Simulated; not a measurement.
# Ba4Cd4Sb6, r2SCAN: a self-consistent calculation at fixed positions

Program: an electronic-structure code (development build), plane waves with its own PAW datasets. The cell is a slab in vacuum. It was generated, and needn't be a real material.

## Input

Lengths are in Å, energies in eV and positions fractional. Keys for the starting density, mixing and convergence are left out.

```yaml
crystal:
  lattice:
    - [9.266261, 0.0, 0.0]
    - [-1.585729, 10.812597, 0.0]
    - [0.0, 0.0, 15.984529]
  atoms:
    - { symbol: Ba, position: [0.767759, 0.396667, 0.22236] }
    - { symbol: Ba, position: [0.109148, 0.673256, 0.064183] }
    - { symbol: Ba, position: [0.630455, 0.015484, 0.26045] }
    - { symbol: Ba, position: [0.248982, 0.068415, 0.029275] }
    - { symbol: Cd, position: [0.709215, 0.735371, 0.152882] }
    - { symbol: Cd, position: [0.175306, 0.351583, 0.133526] }
    - { symbol: Cd, position: [0.368342, 0.737172, 0.262784] }
    - { symbol: Cd, position: [0.513257, 0.352848, 0.026425] }
    - { symbol: Sb, position: [0.965697, 0.917021, 0.166013] }
    - { symbol: Sb, position: [0.906288, 0.155104, 0.116595] }
    - { symbol: Sb, position: [0.428975, 0.250261, 0.190139] }
    - { symbol: Sb, position: [0.457358, 0.825481, 0.098225] }
    - { symbol: Sb, position: [0.119757, 0.529458, 0.261687] }
    - { symbol: Sb, position: [0.754507, 0.551765, 0.031392] }
kpoints:
  mp_grid: { grid: [2, 2, 1], shift: [0.5, 0.5, 0.0] }
magnetization:
  spin_polarized: false
scf:
  occupations: { method: gaussian, width: 0.0199 }
  lower_state_search: "off"
hamiltonian:
  pseudopotentials: { kind: paw }
  xc: r2scan
basis:
  ecutwfc: 500
```

## Result

- Free energy: -95927.4304 eV per cell, -6851.9593 eV per atom (its zero depends on the PAW datasets)
- Energy extrapolated to zero smearing: -95927.4304 eV per cell
- Valence electrons: 210
- k-points at the start of the run: 2
- Spin: not polarised

Electrons near each atom are the smooth valence density's integral over a sphere (radii in Å: Ba 1.40, Cd 1.40, Sb 1.40). The spheres may overlap, only waves up to 11 Å⁻¹ are summed, and the values aren't ionic charges.

| Atom | Electrons |
|---|---|
| Ba 1 | 7.35 |
| Ba 2 | 7.34 |
| Ba 3 | 7.32 |
| Ba 4 | 7.32 |
| Cd 5 | 18.70 |
| Cd 6 | 18.65 |
| Cd 7 | 18.63 |
| Cd 8 | 18.64 |
| Sb 9 | 13.07 |
| Sb 10 | 13.05 |
| Sb 11 | 13.13 |
| Sb 12 | 13.12 |
| Sb 13 | 13.04 |
| Sb 14 | 13.08 |

Long-wave Fourier components of the smooth valence density, as its integral over the cell times exp(-iG·r), in electrons:

| h k l | d, Å | Re | Im |
|---|---|---|---|
| 0 0 1 | 15.985 | 111 | -140 |
| 0 1 0 | 10.813 | -21.7 | 6.45 |
| 1 0 0 | 9.168 | -16.3 | -4.68 |
| 0 1 1 | 8.956 | 0.58 | -0.68 |
| 0 1 -1 | 8.956 | -25.0 | -17.5 |
| 0 0 2 | 7.992 | -23.7 | -102 |
| 1 0 1 | 7.953 | -16.6 | 12.1 |
| 1 0 -1 | 7.953 | -0.95 | 1.85 |
| 1 -1 0 | 7.554 | 10.8 | 8.30 |
| 1 -1 1 | 6.830 | 55.4 | -13.7 |
| 1 -1 -1 | 6.830 | 1.32 | -18.4 |
| 1 1 0 | 6.540 | -9.73 | 0.38 |
| 0 1 2 | 6.427 | -11.4 | -20.6 |
| 0 1 -2 | 6.427 | -1.82 | -16.9 |

This state isn't known to be the ground state.
